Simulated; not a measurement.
# LaHg2O4I, a composed functional: a self-consistent calculation at fixed positions

Program: an electronic-structure code (development build), plane waves with its own PAW datasets. The cell is a known structure type with other elements put in, at an estimated volume, with no exact symmetry. It was generated, and needn't be a real material.

## Input

Lengths are in Å, energies in eV and positions fractional. Keys for the starting density, mixing and convergence are left out.

```yaml
crystal:
  lattice:
    - [3.85939467, 0.0085883, -0.07020767]
    - [0.0085883, 3.94581461, -0.06189632]
    - [-0.16943983, -0.14937921, 9.57060422]
  atoms:
    - { symbol: La, position: [0.957099, 0.975705, 0.982822] }
    - { symbol: Hg, position: [0.476426, 0.469745, 0.738407] }
    - { symbol: Hg, position: [0.510389, 0.502797, 0.268045] }
    - { symbol: O, position: [0.459869, 0.031139, 0.839707] }
    - { symbol: O, position: [0.038719, 0.466124, 0.851319] }
    - { symbol: O, position: [0.485873, 0.98238, 0.144921] }
    - { symbol: O, position: [0.99894, 0.530618, 0.147982] }
    - { symbol: I, position: [0.987584, 0.004349, 0.484213] }
kpoints:
  mp_grid: { grid: [5, 5, 2], shift: [0.5, 0.0, 0.0] }
magnetization:
  spin_polarized: false
scf:
  occupations: { method: fermi_dirac }
  lower_state_search: "off"
hamiltonian:
  pseudopotentials: { kind: paw }
  xc:
    exchange: { pbe: { weight: 1.0, kappa: 1.183, mu: 0.1393 } }
    correlation: lyp
basis:
  ecutwfc: 420
```

## Result

- Free energy: -43182.8418 eV per cell, -5397.8552 eV per atom (its zero depends on the PAW datasets)
- Energy extrapolated to zero smearing: -43182.7258 eV per cell
- Valence electrons: 92
- k-points at the start of the run: 26
- Spin: not polarised

Electrons near each atom are the smooth valence density's integral over a sphere (radii in Å: La 1.40, Hg 1.40, O 0.95, I 1.40). The spheres may overlap, only waves up to 11 Å⁻¹ are summed, and the values aren't ionic charges.

| Atom | Electrons |
|---|---|
| La 1 | 8.39 |
| Hg 2 | 18.67 |
| Hg 3 | 18.45 |
| O 4 | 5.66 |
| O 5 | 5.65 |
| O 6 | 5.52 |
| O 7 | 5.53 |
| I 8 | 15.01 |

Long-wave Fourier components of the smooth valence density, as its integral over the cell times exp(-iG·r), in electrons:

| h k l | d, Å | Re | Im |
|---|---|---|---|
| 0 0 1 | 9.562 | 3.99 | -0.15 |
| 0 0 2 | 4.781 | -18.6 | 5.10 |
| 0 1 0 | 3.944 | -11.1 | -2.52 |
| 1 0 0 | 3.857 | -11.4 | -1.62 |
| 0 1 -1 | 3.687 | -9.46 | 1.24 |
| 1 0 -1 | 3.623 | -8.08 | -0.30 |
| 0 1 1 | 3.607 | 1.84 | 0.91 |
| 1 0 1 | 3.534 | 1.09 | -1.83 |
| 0 0 3 | 3.188 | -16.3 | -3.43 |
| 0 1 -2 | 3.090 | 36.1 | 1.24 |
| 1 0 -2 | 3.056 | 38.2 | 1.67 |
| 0 1 2 | 2.997 | 40.1 | 4.20 |
| 1 0 2 | 2.951 | 38.7 | 5.69 |
| 1 1 0 | 2.763 | 18.3 | 4.63 |

This state isn't known to be the ground state.
